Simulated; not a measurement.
# Ag2Zn4Ga2S8, r2SCAN: a self-consistent calculation at fixed positions

Program: an electronic-structure code (development build), plane waves with its own PAW datasets. The cell is a known structure type with other elements put in, then strained and with its atoms displaced. It was generated, and needn't be a real material.

## Input

Lengths are in Å, energies in eV and positions fractional. Keys for the starting density, mixing and convergence are left out.

```yaml
crystal:
  lattice:
    - [7.954588, -0.077974, -0.151495]
    - [-0.066478, 6.813305, -0.020024]
    - [-0.122868, -0.019049, 6.405927]
  atoms:
    - { symbol: Ag, position: [0.997191, 0.341133, 0.502684] }
    - { symbol: Ag, position: [0.500936, 0.664277, 0.012991] }
    - { symbol: Zn, position: [0.245882, 0.822649, 0.509715] }
    - { symbol: Zn, position: [0.249957, 0.176704, 0.012183] }
    - { symbol: Zn, position: [0.747676, 0.826632, 0.511931] }
    - { symbol: Zn, position: [0.761048, 0.178348, 0.015145] }
    - { symbol: Ga, position: [0.493699, 0.326376, 0.506723] }
    - { symbol: Ga, position: [0.006657, 0.67136, 0.004585] }
    - { symbol: S, position: [0.274095, 0.17968, 0.397199] }
    - { symbol: S, position: [0.238583, 0.828436, 0.898755] }
    - { symbol: S, position: [0.742898, 0.172231, 0.401401] }
    - { symbol: S, position: [0.773352, 0.827529, 0.901414] }
    - { symbol: S, position: [0.997102, 0.677073, 0.361287] }
    - { symbol: S, position: [0.49609, 0.314467, 0.873908] }
    - { symbol: S, position: [0.496376, 0.636935, 0.393231] }
    - { symbol: S, position: [0.997632, 0.365407, 0.892695] }
kpoints:
  mp_grid: { grid: [3, 3, 3], shift: [0.0, 0.0, 0.5] }
magnetization:
  spin_polarized: false
scf:
  occupations: { method: fermi_dirac, width: 0.0141 }
  lower_state_search: "off"
hamiltonian:
  pseudopotentials: { kind: paw }
  xc: r2scan
basis:
  ecutwfc: 500
```

## Result

- Free energy: -43349.0603 eV per cell, -2709.3163 eV per atom (its zero depends on the PAW datasets)
- Energy extrapolated to zero smearing: -43349.0603 eV per cell
- Valence electrons: 160
- k-points at the start of the run: 14
- Spin: not polarised

Electrons near each atom are the smooth valence density's integral over a sphere (radii in Å: Ag 1.40, Zn 1.40, Ga 1.40, S 1.32). The spheres may overlap, only waves up to 11 Å⁻¹ are summed, and the values aren't ionic charges.

| Atom | Electrons |
|---|---|
| Ag 1 | 18.15 |
| Ag 2 | 18.10 |
| Zn 3 | 11.06 |
| Zn 4 | 11.11 |
| Zn 5 | 11.06 |
| Zn 6 | 11.08 |
| Ga 7 | 12.41 |
| Ga 8 | 12.45 |
| S 9 | 5.51 |
| S 10 | 5.43 |
| S 11 | 5.42 |
| S 12 | 5.41 |
| S 13 | 5.44 |
| S 14 | 5.40 |
| S 15 | 5.44 |
| S 16 | 5.46 |

Long-wave Fourier components of the smooth valence density, as its integral over the cell times exp(-iG·r), in electrons:

| h k l | d, Å | Re | Im |
|---|---|---|---|
| 1 0 0 | 7.949 | 1.01 | -0.63 |
| 0 1 0 | 6.812 | -11.5 | -0.08 |
| 0 0 1 | 6.402 | 0.25 | -1.63 |
| 1 -1 0 | 5.224 | -0.67 | 6.13 |
| 1 1 0 | 5.123 | -0.21 | -4.97 |
| 1 0 -1 | 5.082 | -7.39 | -1.15 |
| 1 0 1 | 4.895 | -7.11 | 0.46 |
| 0 1 -1 | 4.681 | 0.21 | 11.5 |
| 0 1 1 | 4.650 | 0.30 | 12.7 |
| 1 -1 -1 | 4.088 | 3.88 | 0.77 |
| 1 1 -1 | 4.059 | 6.27 | -0.15 |
| 1 -1 1 | 4.008 | 5.97 | -0.34 |
| 2 0 0 | 3.974 | 12.6 | 2.82 |
| 1 1 1 | 3.944 | 4.58 | -1.91 |

This state isn't known to be the ground state.
